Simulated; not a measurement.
# As2Th, r2SCAN: a self-consistent calculation at fixed positions

Program: an electronic-structure code (development build), plane waves with its own PAW datasets. The cell is a known structure type with other elements put in, then strained and with its atoms displaced. It was generated, and needn't be a real material.

## Input

Lengths are in Å, energies in eV and positions fractional. Keys for the starting density, mixing and convergence are left out.

```yaml
crystal:
  lattice:
    - [0.021941, 3.31871, 3.302916]
    - [3.345535, 0.066548, 3.258309]
    - [3.422754, 3.351322, -0.010671]
  atoms:
    - { symbol: As, position: [0.248251, 0.260415, 0.225747] }
    - { symbol: As, position: [0.709017, 0.748909, 0.743961] }
    - { symbol: Th, position: [0.940655, 0.022497, 0.031309] }
kpoints:
  mp_grid: { grid: [5, 5, 5], shift: [0.5, 0.0, 0.5] }
magnetization:
  spin_polarized: false
scf:
  occupations: { method: fermi_dirac }
  lower_state_search: "off"
hamiltonian:
  pseudopotentials: { kind: paw }
  xc: r2scan
basis:
  ecutwfc: 500
```

## Result

- Free energy: -22975.1674 eV per cell, -7658.3891 eV per atom (its zero depends on the PAW datasets)
- Energy extrapolated to zero smearing: -22975.1285 eV per cell
- Valence electrons: 42
- k-points at the start of the run: 63
- Spin: not polarised

Electrons near each atom are the smooth valence density's integral over a sphere (radii in Å: As 1.40, Th 1.40). The spheres may overlap, only waves up to 11 Å⁻¹ are summed, and the values aren't ionic charges.

| Atom | Electrons |
|---|---|
| As 1 | 14.29 |
| As 2 | 14.28 |
| Th 3 | 8.76 |

Long-wave Fourier components of the smooth valence density, as its integral over the cell times exp(-iG·r), in electrons:

| h k l | d, Å | Re | Im |
|---|---|---|---|
| 0 0 1 | 3.878 | 7.05 | -1.08 |
| 1 1 1 | 3.862 | 8.14 | 0.64 |
| 1 0 0 | 3.829 | 2.49 | 1.77 |
| 0 1 0 | 3.761 | 4.69 | -0.79 |
| 0 1 1 | 3.372 | -17.2 | -3.09 |
| 1 0 1 | 3.300 | -16.3 | -4.07 |
| 1 1 0 | 3.285 | -16.6 | -1.14 |
| 1 1 2 | 2.395 | 18.4 | 4.59 |
| 1 0 -1 | 2.373 | 18.3 | 1.76 |
| 2 1 1 | 2.341 | 17.2 | 6.14 |
| 1 2 1 | 2.333 | 18.2 | 2.59 |
| 1 -1 0 | 2.324 | 17.9 | 3.61 |
| 0 1 -1 | 2.316 | 18.2 | -1.93 |
| 0 1 2 | 2.049 | -0.15 | -0.74 |

This state isn't known to be the ground state.
